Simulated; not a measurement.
# Rb2Cu2Se8Ho4, r2SCAN: a self-consistent calculation at fixed positions

Program: an electronic-structure code (development build), plane waves with its own PAW datasets. The cell is a known structure type with other elements put in, at an estimated volume. It was generated, and needn't be a real material.

## Input

Lengths are in Å, energies in eV and positions fractional. Keys for the starting density, mixing and convergence are left out.

```yaml
crystal:
  lattice:
    - [4.126508, 0.0, 0.0]
    - [2.063254, -7.061661, 0.0]
    - [0.0, 0.0, -14.303996]
  atoms:
    - { symbol: Rb, position: [0.10992, 0.78016, 0.75] }
    - { symbol: Rb, position: [0.89008, 0.21984, 0.25] }
    - { symbol: Cu, position: [0.83736, 0.32528, 0.75] }
    - { symbol: Cu, position: [0.16264, 0.67472, 0.25] }
    - { symbol: Se, position: [0.0, 0.0, 0.0] }
    - { symbol: Se, position: [0.0, 0.0, 0.5] }
    - { symbol: Ho, position: [0.36565, 0.2687, 0.93689] }
    - { symbol: Ho, position: [0.63435, 0.7313, 0.43689] }
    - { symbol: Ho, position: [0.63435, 0.7313, 0.06311] }
    - { symbol: Ho, position: [0.36565, 0.2687, 0.56311] }
    - { symbol: Se, position: [0.43027, 0.13946, 0.75] }
    - { symbol: Se, position: [0.56973, 0.86054, 0.25] }
    - { symbol: Se, position: [0.26354, 0.47292, 0.38928] }
    - { symbol: Se, position: [0.73646, 0.52708, 0.88928] }
    - { symbol: Se, position: [0.73646, 0.52708, 0.61072] }
    - { symbol: Se, position: [0.26354, 0.47292, 0.11072] }
kpoints:
  mp_grid: { grid: [5, 3, 2], shift: [0.0, 0.0, 0.5] }
magnetization:
  spin_polarized: false
scf:
  occupations: { method: fermi_dirac }
  lower_state_search: standard
hamiltonian:
  pseudopotentials: { kind: paw }
  xc: r2scan
basis:
  ecutwfc: 500
```

## Result

- Free energy: -108981.7686 eV per cell, -6811.3605 eV per atom (its zero depends on the PAW datasets)
- Energy extrapolated to zero smearing: -108981.0400 eV per cell
- Valence electrons: 268
- k-points at the start of the run: 8
- Spin: not polarised

Electrons near each atom are the smooth valence density's integral over a sphere (radii in Å: Rb 1.40, Cu 1.40, Se 1.40, Ho 1.40). The spheres may overlap, only waves up to 11 Å⁻¹ are summed, and the values aren't ionic charges.

| Atom | Electrons |
|---|---|
| Rb 1 | 7.48 |
| Rb 2 | 7.48 |
| Cu 3 | 18.57 |
| Cu 4 | 18.57 |
| Se 5 | 15.10 |
| Se 6 | 15.10 |
| Ho 7 | 18.81 |
| Ho 8 | 18.81 |
| Ho 9 | 18.81 |
| Ho 10 | 18.81 |
| Se 11 | 15.19 |
| Se 12 | 15.19 |
| Se 13 | 15.17 |
| Se 14 | 15.17 |
| Se 15 | 15.17 |
| Se 16 | 15.17 |

Long-wave Fourier components of the smooth valence density, as its integral over the cell times exp(-iG·r), in electrons:

| h k l | d, Å | Re | Im |
|---|---|---|---|
| 0 0 2 | 7.152 | 12.7 | 0.00 |
| 0 1 0 | 7.062 | -32.2 | 0.00 |
| 0 1 1 | 6.332 | 61.6 | 0.00 |
| 0 1 -1 | 6.332 | -61.6 | 0.00 |
| 0 1 2 | 5.025 | 7.61 | 0.00 |
| 0 1 -2 | 5.025 | 7.61 | 0.00 |
| 1 0 0 | 3.961 | -18.3 | 0.00 |
| 1 1 0 | 3.961 | -18.3 | 0.00 |
| 0 1 3 | 3.952 | 13.3 | 0.00 |
| 0 1 -3 | 3.952 | -13.3 | 0.00 |
| 1 0 1 | 3.817 | -23.7 | 0.00 |
| 1 0 -1 | 3.817 | 23.7 | 0.00 |
| 1 1 1 | 3.817 | 23.7 | 0.00 |
| 1 1 -1 | 3.817 | -23.7 | 0.00 |

This state isn't known to be the ground state.
